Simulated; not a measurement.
# Ir2O6Sr2, PBE: a self-consistent calculation at fixed positions

Program: an electronic-structure code (development build), plane waves with its own PAW datasets. The cell is a known structure type with other elements put in, at an estimated volume. It was generated, and needn't be a real material.

## Input

Lengths are in Å, energies in eV and positions fractional. Keys for the starting density, mixing and convergence are left out.

```yaml
crystal:
  lattice:
    - [0.0, 4.02191762, 4.02191762]
    - [4.02191762, 0.0, 4.02191762]
    - [4.02191762, 4.02191762, 0.0]
  atoms:
    - { symbol: Ir, position: [0.0, 0.0, 0.0], spin: 5.0 }
    - { symbol: Ir, position: [0.5, 0.5, 0.5], spin: -5.0 }
    - { symbol: O, position: [0.75, 0.25, 0.25] }
    - { symbol: O, position: [0.25, 0.75, 0.75] }
    - { symbol: O, position: [0.25, 0.75, 0.25] }
    - { symbol: O, position: [0.75, 0.25, 0.75] }
    - { symbol: O, position: [0.25, 0.25, 0.75] }
    - { symbol: O, position: [0.75, 0.75, 0.25] }
    - { symbol: Sr, position: [0.25, 0.25, 0.25] }
    - { symbol: Sr, position: [0.75, 0.75, 0.75] }
kpoints:
  mp_grid: { grid: [4, 4, 4], shift: [0.0, 0.0, 0.0] }
magnetization:
  spin_polarized: true
scf:
  occupations: { method: gaussian, width: 0.0104 }
hamiltonian:
  pseudopotentials: { kind: paw }
  xc: pbe
basis:
  ecutwfc: 420
```

## Result

- Free energy: -34363.5994 eV per cell, -3436.3599 eV per atom (its zero depends on the PAW datasets)
- Energy extrapolated to zero smearing: -34363.5990 eV per cell
- Valence electrons: 90
- k-points at the start of the run: 8
- Spin: collinear
- Total spin moment of the cell: about -1.8 μB

Electrons near each atom are the smooth valence density's integral over a sphere (radii in Å: Ir 1.40, O 0.95, Sr 1.40). The spheres may overlap, only waves up to 11 Å⁻¹ are summed, and the values aren't ionic charges. The spin moments are the program's own, from other spheres that don't overlap.

| Atom | Electrons | Spin moment, μB |
|---|---|---|
| Ir 1 | 16.37 | -0.41 |
| Ir 2 | 16.37 | -0.41 |
| O 3 | 5.71 | -0.09 |
| O 4 | 5.71 | -0.09 |
| O 5 | 5.71 | -0.09 |
| O 6 | 5.71 | -0.09 |
| O 7 | 5.71 | -0.09 |
| O 8 | 5.71 | -0.09 |
| Sr 9 | 8.01 | -0.01 |
| Sr 10 | 8.01 | -0.01 |

Long-wave Fourier components of the smooth valence density, as the integral over the cell of the density times exp(-iG·r), in electrons:

| h k l | d, Å | Re | Im |
|---|---|---|---|
| 0 1 1 | 4.022 | 22.3 | 0.00 |
| 1 0 1 | 4.022 | 22.3 | 0.00 |
| 1 1 0 | 4.022 | 22.3 | 0.00 |
| 0 1 -1 | 2.844 | 18.5 | 0.00 |
| 1 0 -1 | 2.844 | 18.5 | 0.00 |
| 1 1 2 | 2.844 | 18.5 | 0.00 |
| 1 2 1 | 2.844 | 18.5 | 0.00 |
| 1 -1 0 | 2.844 | 18.5 | 0.00 |
| 2 1 1 | 2.844 | 18.5 | 0.00 |
| 0 0 2 | 2.322 | -13.5 | 0.00 |
| 0 2 0 | 2.322 | -13.5 | 0.00 |
| 2 0 0 | 2.322 | -13.5 | 0.00 |
| 2 2 2 | 2.322 | -13.5 | 0.00 |
| 0 2 2 | 2.011 | 34.2 | 0.00 |

This state isn't known to be the ground state.
